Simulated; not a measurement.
# Sb2Y2, PBE: a self-consistent calculation at fixed positions

Program: an electronic-structure code (development build), plane waves with its own PAW datasets. The cell is strained, with displaced atoms. It was generated, and needn't be a real material.

## Input

Lengths are in Å, energies in eV and positions fractional. Keys for the starting density, mixing and convergence are left out.

```yaml
crystal:
  lattice:
    - [-6.548803, 3.085816, 3.236974]
    - [3.263434, 0.14875, 3.066289]
    - [3.322253, 3.091589, 0.089931]
  atoms:
    - { symbol: Sb, position: [0.002827, 0.061289, 0.970127] }
    - { symbol: Sb, position: [0.496077, 0.518325, 0.4646] }
    - { symbol: "Y", position: [0.233665, 0.75082, 0.755425] }
    - { symbol: "Y", position: [0.751764, 0.32891, 0.249231] }
kpoints:
  mp_grid: { grid: [3, 5, 5], shift: [0.5, 0.5, 0.5] }
magnetization:
  spin_polarized: false
scf:
  occupations: { method: fermi_dirac }
  lower_state_search: "off"
hamiltonian:
  pseudopotentials: { kind: paw }
  xc: pbe
basis:
  ecutwfc: 420
```

## Result

- Free energy: -20670.5324 eV per cell, -5167.6331 eV per atom (its zero depends on the PAW datasets)
- Energy extrapolated to zero smearing: -20670.5210 eV per cell
- Valence electrons: 52
- k-points at the start of the run: 38
- Spin: not polarised

Electrons near each atom are the smooth valence density's integral over a sphere (radii in Å: Sb 1.40, Y 1.40). The spheres may overlap, only waves up to 11 Å⁻¹ are summed, and the values aren't ionic charges.

| Atom | Electrons |
|---|---|
| Sb 1 | 13.34 |
| Sb 2 | 13.25 |
| Y 3 | 8.83 |
| Y 4 | 8.79 |

Long-wave Fourier components of the smooth valence density, as its integral over the cell times exp(-iG·r), in electrons:

| h k l | d, Å | Re | Im |
|---|---|---|---|
| 1 0 0 | 7.391 | 1.05 | -0.54 |
| 1 -1 -1 | 3.948 | 2.07 | 3.58 |
| 0 1 1 | 3.724 | 8.61 | 2.39 |
| 2 0 0 | 3.696 | 8.20 | -1.02 |
| 0 0 1 | 3.657 | 0.33 | -0.35 |
| 0 1 0 | 3.639 | -3.69 | -1.94 |
| 1 0 -1 | 3.572 | 7.63 | -4.88 |
| 1 -1 0 | 3.486 | 7.87 | 1.51 |
| 2 -1 -1 | 3.283 | 29.8 | 4.98 |
| 1 1 0 | 3.080 | 27.4 | -6.46 |
| 1 0 1 | 3.046 | 28.1 | 4.06 |
| 1 1 1 | 2.928 | -2.89 | -2.41 |
| 2 0 -1 | 2.904 | -1.41 | -0.55 |
| 2 -1 0 | 2.821 | 0.84 | 1.97 |

This state isn't known to be the ground state.
